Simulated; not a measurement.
# Si2Os2La, RPBE: a self-consistent calculation at fixed positions

Program: an electronic-structure code (development build), plane waves with its own PAW datasets. The cell is a known structure type with other elements put in, at an estimated volume. It was generated, and needn't be a real material.

## Input

Lengths are in Å, energies in eV and positions fractional. Keys for the starting density, mixing and convergence are left out.

```yaml
crystal:
  lattice:
    - [0.0, 4.238166, 0.0]
    - [4.238166, 0.0, 0.0]
    - [2.119083, 2.119083, -4.85801]
  atoms:
    - { symbol: Si, position: [0.375, 0.375, 0.25] }
    - { symbol: Si, position: [0.625, 0.625, 0.75] }
    - { symbol: Os, position: [0.75, 0.25, 0.5] }
    - { symbol: Os, position: [0.25, 0.75, 0.5] }
    - { symbol: La, position: [0.0, 0.0, 0.0] }
kpoints:
  mp_grid: { grid: [5, 5, 4], shift: [0.0, 0.0, 0.0] }
magnetization:
  spin_polarized: false
scf:
  occupations: { method: gaussian, width: 0.1615 }
  lower_state_search: "off"
hamiltonian:
  pseudopotentials: { kind: paw }
  xc: rpbe
basis:
  ecutwfc: 420
```

## Result

- Free energy: -30336.1563 eV per cell, -6067.2313 eV per atom (its zero depends on the PAW datasets)
- Energy extrapolated to zero smearing: -30336.1378 eV per cell
- Valence electrons: 51
- k-points at the start of the run: 33
- Spin: not polarised

Electrons near each atom are the smooth valence density's integral over a sphere (radii in Å: Si 1.40, Os 1.40, La 1.40). The spheres may overlap, only waves up to 11 Å⁻¹ are summed, and the values aren't ionic charges.

| Atom | Electrons |
|---|---|
| Si 1 | 3.99 |
| Si 2 | 3.99 |
| Os 3 | 15.04 |
| Os 4 | 15.04 |
| La 5 | 8.30 |

Long-wave Fourier components of the smooth valence density, as its integral over the cell times exp(-iG·r), in electrons:

| h k l | d, Å | Re | Im |
|---|---|---|---|
| 0 0 1 | 4.858 | -18.4 | 0.00 |
| 0 1 0 | 3.885 | 3.15 | 0.00 |
| 0 1 1 | 3.885 | 3.15 | 0.00 |
| 1 0 0 | 3.885 | 3.15 | 0.00 |
| 1 0 1 | 3.885 | 3.15 | 0.00 |
| 1 1 1 | 2.997 | -12.0 | 0.00 |
| 1 -1 0 | 2.997 | -12.0 | 0.00 |
| 0 1 2 | 2.573 | 3.85 | 0.00 |
| 0 1 -1 | 2.573 | 3.86 | 0.00 |
| 1 0 2 | 2.573 | 3.85 | 0.00 |
| 1 0 -1 | 2.573 | 3.86 | 0.00 |
| 1 1 0 | 2.551 | 17.9 | 0.00 |
| 1 1 2 | 2.551 | 17.8 | 0.00 |
| 1 -1 1 | 2.551 | 17.9 | 0.00 |

This state isn't known to be the ground state.
